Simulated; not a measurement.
# H2CsGe2, PBEsol: a self-consistent calculation at fixed positions

Program: an electronic-structure code (development build), plane waves with its own PAW datasets. The cell is a known structure type with other elements put in, then strained and with its atoms displaced. It was generated, and needn't be a real material.

## Input

Lengths are in Å, energies in eV and positions fractional. Keys for the starting density, mixing and convergence are left out.

```yaml
crystal:
  lattice:
    - [2.33308, 4.078872, -0.018283]
    - [-2.268371, 4.041513, -0.002857]
    - [-0.016688, -0.013204, 5.094338]
  atoms:
    - { symbol: H, position: [0.359344, 0.319952, 0.134818] }
    - { symbol: H, position: [0.715154, 0.662935, 0.90269] }
    - { symbol: Cs, position: [0.017104, 0.984457, 0.020768] }
    - { symbol: Ge, position: [0.346704, 0.275908, 0.447886] }
    - { symbol: Ge, position: [0.68979, 0.678557, 0.530542] }
kpoints:
  mp_grid: { grid: [5, 5, 4], shift: [0.0, 0.0, 0.0] }
magnetization:
  spin_polarized: false
scf:
  occupations: { method: cold, width: 0.2119 }
  lower_state_search: "off"
hamiltonian:
  pseudopotentials: { kind: paw }
  xc: pbesol
basis:
  ecutwfc: 420
```

## Result

- Free energy: -14123.6803 eV per cell, -2824.7361 eV per atom (its zero depends on the PAW datasets)
- Energy extrapolated to zero smearing: -14123.6795 eV per cell
- Valence electrons: 39
- k-points at the start of the run: 51
- Spin: not polarised

Electrons near each atom are the smooth valence density's integral over a sphere (radii in Å: H 0.66, Cs 1.40, Ge 1.40). The spheres may overlap, only waves up to 11 Å⁻¹ are summed, and the values aren't ionic charges.

| Atom | Electrons |
|---|---|
| H 1 | 0.67 |
| H 2 | 0.59 |
| Cs 3 | 6.74 |
| Ge 4 | 13.00 |
| Ge 5 | 12.82 |

Long-wave Fourier components of the smooth valence density, as its integral over the cell times exp(-iG·r), in electrons:

| h k l | d, Å | Re | Im |
|---|---|---|---|
| 0 0 1 | 5.094 | -16.1 | -2.49 |
| 1 1 0 | 4.060 | -11.7 | -0.31 |
| 1 0 0 | 4.031 | -6.47 | 0.86 |
| 0 1 0 | 3.976 | -2.75 | -0.55 |
| 1 1 -1 | 3.183 | 11.7 | 0.07 |
| 1 0 -1 | 3.174 | 17.1 | -2.42 |
| 1 1 1 | 3.167 | 20.3 | 1.12 |
| 1 0 1 | 3.148 | 6.56 | -0.52 |
| 0 1 1 | 3.139 | 2.86 | 0.19 |
| 0 1 -1 | 3.129 | 14.1 | 1.62 |
| 0 0 2 | 2.547 | 17.1 | 1.53 |
| 2 1 0 | 2.349 | 18.2 | -1.94 |
| 1 2 0 | 2.317 | 16.7 | 2.49 |
| 1 -1 0 | 2.300 | 17.7 | -4.63 |

This state isn't known to be the ground state.
